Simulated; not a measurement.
# Ca2IP, a composed functional: a self-consistent calculation at fixed positions

Program: an electronic-structure code (development build), plane waves with its own PAW datasets. The cell is strained, with displaced atoms. It was generated, and needn't be a real material.

## Input

Lengths are in Å, energies in eV and positions fractional. Keys for the starting density, mixing and convergence are left out.

```yaml
crystal:
  lattice:
    - [4.290899, 0.012936, -0.045214]
    - [-2.134246, 3.829606, -0.014604]
    - [-2.21931, 1.198485, 7.465236]
  atoms:
    - { symbol: Ca, position: [0.246207, 0.819742, 0.679399] }
    - { symbol: Ca, position: [0.728947, 0.18272, 0.287064] }
    - { symbol: I, position: [0.030532, 0.016913, 0.992572] }
    - { symbol: P, position: [0.516079, 0.487703, 0.49527] }
kpoints:
  mp_grid: { grid: [5, 5, 3], shift: [0.0, 0.0, 0.0] }
magnetization:
  spin_polarized: false
scf:
  occupations: { method: tetrahedron }
  lower_state_search: "off"
hamiltonian:
  pseudopotentials: { kind: paw }
  xc: { exchange: r2scan, correlation: pbe }
basis:
  ecutwfc: 500
```

## Result

- Free energy: -11936.8829 eV per cell, -2984.2207 eV per atom (its zero depends on the PAW datasets)
- Valence electrons: 42
- k-points at the start of the run: 38
- Spin: not polarised

Electrons near each atom are the smooth valence density's integral over a sphere (radii in Å: Ca 1.40, I 1.40, P 1.39). The spheres may overlap, only waves up to 11 Å⁻¹ are summed, and the values aren't ionic charges.

| Atom | Electrons |
|---|---|
| Ca 1 | 8.39 |
| Ca 2 | 8.36 |
| I 3 | 15.16 |
| P 4 | 4.54 |

Long-wave Fourier components of the smooth valence density, as the integral over the cell of the density times exp(-iG·r), in electrons:

| h k l | d, Å | Re | Im |
|---|---|---|---|
| 0 0 1 | 7.453 | 5.05 | -0.03 |
| 0 1 0 | 3.793 | 14.6 | -1.56 |
| 0 0 2 | 3.726 | 4.78 | -0.86 |
| 1 -1 -1 | 3.689 | 8.54 | -0.97 |
| 1 0 0 | 3.685 | 8.16 | -2.04 |
| 0 1 1 | 3.606 | 1.68 | -1.66 |
| 1 0 -1 | 3.588 | 2.20 | -2.80 |
| 1 -1 0 | 3.534 | 2.35 | -2.48 |
| 0 1 -1 | 3.192 | 21.0 | -2.46 |
| 1 -1 -2 | 3.118 | 23.2 | -3.72 |
| 1 0 1 | 3.077 | 22.9 | 0.35 |
| 1 0 -2 | 2.915 | 15.1 | -3.49 |
| 0 1 2 | 2.884 | 10.8 | 0.16 |
| 1 -1 1 | 2.855 | 15.1 | 1.18 |

This state isn't known to be the ground state.
